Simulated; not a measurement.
# BaNbO3, r2SCAN with spin-orbit coupling: a self-consistent calculation at fixed positions

Program: an electronic-structure code (development build), plane waves with its own PAW datasets. The cell is strained, with displaced atoms. It was generated, and needn't be a real material.

## Input

Lengths are in Å, energies in eV and positions fractional. Keys for the starting density, mixing and convergence are left out.

```yaml
crystal:
  lattice:
    - [3.936275, 0.102308, -0.10042]
    - [0.102308, 4.192174, -0.043065]
    - [-0.10042, -0.043065, 4.015928]
  atoms:
    - { symbol: Ba, position: [0.490314, 0.516132, 0.488451] }
    - { symbol: Nb, position: [0.996346, 0.003758, 0.007331], spin: 1, spin_axis: [-0.79399, 0.57031, 0.21053] }
    - { symbol: O, position: [0.995765, 0.999359, 0.501612] }
    - { symbol: O, position: [0.495399, 0.003517, 0.001879] }
    - { symbol: O, position: [0.003418, 0.502527, 0.998387] }
kpoints:
  mp_grid: { grid: [5, 4, 5], shift: [0.0, 0.0, 0.0] }
magnetization:
  noncollinear: true
  spin_orbit: true
scf:
  occupations: { method: gaussian, width: 0.0265 }
hamiltonian:
  pseudopotentials: { kind: paw_fr }
  xc: r2scan
basis:
  ecutwfc: 500
```

## Result

- Free energy: -12222.3414 eV per cell, -2444.4683 eV per atom (its zero depends on the PAW datasets)
- Energy extrapolated to zero smearing: -12222.3411 eV per cell
- Valence electrons: 41
- k-points at the start of the run: 100
- Spin: spinor wavefunctions
- Total spin moment of the cell: about (-0.4, 0.3, 0.1) μB

Electrons near each atom are the smooth valence density's integral over a sphere (radii in Å: Ba 1.40, Nb 1.40, O 0.95). The spheres may overlap, only waves up to 11 Å⁻¹ are summed, and the values aren't ionic charges. The spin moments are the program's own, under a smooth weight round each atom that overlaps its neighbours', so an atom can show some of a neighbour's spin and they needn't add up to the total.

| Atom | Electrons | Spin moment (x, y, z), μB |
|---|---|---|
| Ba 1 | 7.44 | -0.01, 0.00, 0.00 |
| Nb 2 | 12.01 | -0.24, 0.17, 0.06 |
| O 3 | 5.82 | -0.04, 0.03, 0.01 |
| O 4 | 5.84 | -0.05, 0.03, 0.01 |
| O 5 | 5.76 | -0.04, 0.03, 0.01 |

Long-wave Fourier components of the smooth valence density, as the integral over the cell of the density times exp(-iG·r), in electrons:

| h k l | d, Å | Re | Im |
|---|---|---|---|
| 0 1 0 | 4.188 | 8.64 | 0.34 |
| 0 0 1 | 4.011 | 8.57 | -0.74 |
| 1 0 0 | 3.929 | 8.55 | -0.24 |
| 1 1 0 | 2.939 | 5.37 | 0.14 |
| 0 1 -1 | 2.925 | 5.25 | -0.41 |
| 1 0 -1 | 2.879 | 5.15 | -0.08 |
| 0 1 1 | 2.870 | 5.07 | -0.64 |
| 1 -1 0 | 2.797 | 4.77 | 0.67 |
| 1 0 1 | 2.740 | 4.58 | 0.04 |
| 1 1 -1 | 2.430 | -8.47 | 0.43 |
| 1 -1 -1 | 2.319 | -8.00 | -0.01 |
| 1 1 1 | 2.316 | -7.99 | -0.24 |
| 1 -1 1 | 2.270 | -7.72 | -0.59 |
| 0 2 0 | 2.094 | 15.0 | -0.65 |

This state isn't known to be the ground state.
